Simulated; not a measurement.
# TlCrF6, r2SCAN: a self-consistent calculation at fixed positions

Program: an electronic-structure code (development build), plane waves with its own PAW datasets. The cell is a known structure type with other elements put in, then strained and with its atoms displaced. It was generated, and needn't be a real material.

## Input

Lengths are in Å, energies in eV and positions fractional. Keys for the starting density, mixing and convergence are left out.

```yaml
crystal:
  lattice:
    - [2.472115, 4.525377, -0.122423]
    - [-2.666999, 4.637893, -0.06323]
    - [0.010931, -3.152261, 5.042833]
  atoms:
    - { symbol: Tl, position: [0.52779, 0.495589, 0.509434] }
    - { symbol: Cr, position: [0.994115, 0.005851, 0.012493] }
    - { symbol: F, position: [0.230377, 0.619548, 0.776826] }
    - { symbol: F, position: [0.940023, 0.222104, 0.792702] }
    - { symbol: F, position: [0.634201, 0.923607, 0.778181] }
    - { symbol: F, position: [0.761305, 0.392177, 0.209731] }
    - { symbol: F, position: [0.081705, 0.777632, 0.218109] }
    - { symbol: F, position: [0.359704, 0.07976, 0.231888] }
kpoints:
  mp_grid: { grid: [4, 4, 4], shift: [0.0, 0.0, 0.5] }
magnetization:
  spin_polarized: true
  magnetic_field: -11.06
scf:
  occupations: { method: fermi_dirac }
hamiltonian:
  pseudopotentials: { kind: paw }
  xc: r2scan
basis:
  ecutwfc: 500
```

## Result

- Free energy: -19702.0160 eV per cell, -2462.7520 eV per atom (its zero depends on the PAW datasets)
- Energy extrapolated to zero smearing: -19702.0023 eV per cell
- Valence electrons: 69
- k-points at the start of the run: 32
- Spin: collinear
- Total spin moment of the cell: about -3.0 μB

Electrons near each atom are the smooth valence density's integral over a sphere (radii in Å: Tl 1.40, Cr 1.40, F 0.96). The spheres may overlap, only waves up to 11 Å⁻¹ are summed, and the values aren't ionic charges. The spin moments are the program's own, from other spheres that don't overlap.

| Atom | Electrons | Spin moment, μB |
|---|---|---|
| Tl 1 | 10.88 | -0.04 |
| Cr 2 | 14.44 | -2.21 |
| F 3 | 6.68 | -0.01 |
| F 4 | 6.70 | -0.02 |
| F 5 | 6.74 | -0.03 |
| F 6 | 6.71 | -0.01 |
| F 7 | 6.72 | -0.02 |
| F 8 | 6.74 | -0.02 |

Long-wave Fourier components of the smooth valence density, as its integral over the cell times exp(-iG·r), in electrons:

| h k l | d, Å | Re | Im |
|---|---|---|---|
| 0 0 1 | 4.977 | 9.38 | -0.35 |
| 1 1 -1 | 4.426 | 8.05 | 1.41 |
| 0 1 0 | 4.366 | 5.67 | -0.41 |
| 1 0 0 | 4.173 | 6.40 | 1.00 |
| 0 1 -1 | 3.893 | 20.7 | 0.49 |
| 1 0 -1 | 3.856 | 22.6 | 0.56 |
| 1 1 0 | 3.832 | 21.3 | -1.85 |
| 1 1 -2 | 2.952 | 14.7 | 2.21 |
| 0 1 1 | 2.890 | 14.0 | -1.50 |
| 1 0 1 | 2.791 | 14.2 | -0.80 |
| 1 2 -1 | 2.675 | -1.28 | 0.59 |
| 2 1 -1 | 2.574 | -0.66 | -0.74 |
| 1 -1 0 | 2.567 | 1.96 | -0.90 |
| 1 0 -2 | 2.517 | -0.32 | 2.88 |

This state isn't known to be the ground state.
